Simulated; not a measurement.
# LaV8Co2, PBE: a self-consistent calculation at fixed positions

Program: an electronic-structure code (development build), plane waves with its own PAW datasets. The cell is a crystal's, with a point defect. It was generated, and needn't be a real material.

## Input

Lengths are in Å, energies in eV and positions fractional. Keys for the starting density, mixing and convergence are left out.

```yaml
crystal:
  lattice:
    - [7.789376, -0.006519, 0.053924]
    - [-0.003456, 4.07807, -0.064229]
    - [0.049177, -0.110505, 7.063245]
  atoms:
    - { symbol: La, position: [0.232017, 0.997776, 0.393653] }
    - { symbol: V, position: [0.98216, 0.983487, 0.989637] }
    - { symbol: V, position: [0.488264, 0.994562, 0.012588] }
    - { symbol: V, position: [0.23473, 0.462268, 0.054018] }
    - { symbol: V, position: [0.748035, 0.464585, 0.960332] }
    - { symbol: Co, position: [0.237213, 0.990529, 0.802536] }
    - { symbol: Co, position: [0.742952, 0.018707, 0.19121] }
    - { symbol: V, position: [0.078255, 0.497524, 0.707444] }
    - { symbol: V, position: [0.451372, 0.469949, 0.704739] }
    - { symbol: V, position: [0.557227, 0.513833, 0.291139] }
    - { symbol: V, position: [0.947239, 0.473167, 0.280716] }
kpoints:
  mp_grid: { grid: [3, 5, 3], shift: [0.0, 0.0, 0.0] }
magnetization:
  spin_polarized: false
scf:
  occupations: { method: cold, width: 0.1257 }
  lower_state_search: "off"
hamiltonian:
  pseudopotentials: { kind: paw }
  xc: pbe
basis:
  ecutwfc: 420
```

## Result

- Free energy: -39792.6182 eV per cell, -3617.5107 eV per atom (its zero depends on the PAW datasets)
- Energy extrapolated to zero smearing: -39792.6187 eV per cell
- Valence electrons: 149
- k-points at the start of the run: 23
- Spin: not polarised

Electrons near each atom are the smooth valence density's integral over a sphere (radii in Å: La 1.40, V 1.40, Co 1.39). The spheres may overlap, only waves up to 11 Å⁻¹ are summed, and the values aren't ionic charges.

| Atom | Electrons |
|---|---|
| La 1 | 8.32 |
| V 2 | 12.18 |
| V 3 | 12.09 |
| V 4 | 12.05 |
| V 5 | 12.01 |
| Co 6 | 16.95 |
| Co 7 | 16.91 |
| V 8 | 11.98 |
| V 9 | 11.78 |
| V 10 | 11.91 |
| V 11 | 11.97 |

Long-wave Fourier components of the smooth valence density, as its integral over the cell times exp(-iG·r), in electrons:

| h k l | d, Å | Re | Im |
|---|---|---|---|
| 1 0 0 | 7.789 | 1.85 | -9.83 |
| 0 0 1 | 7.060 | 38.5 | -6.80 |
| 1 0 1 | 5.267 | 34.2 | 9.38 |
| 1 0 -1 | 5.195 | -31.5 | 6.36 |
| 0 1 0 | 4.077 | -4.35 | -6.82 |
| 2 0 0 | 3.894 | -5.52 | -6.26 |
| 1 -1 0 | 3.614 | -1.15 | -3.80 |
| 1 1 0 | 3.610 | 2.65 | -3.98 |
| 0 1 -1 | 3.579 | 16.8 | -0.61 |
| 0 0 2 | 3.530 | -18.3 | 0.66 |
| 0 1 1 | 3.483 | 13.7 | -4.40 |
| 2 0 1 | 3.430 | -9.35 | 3.92 |
| 2 0 -1 | 3.390 | -12.7 | 0.50 |
| 1 -1 1 | 3.263 | 15.2 | 6.62 |

This state isn't known to be the ground state.
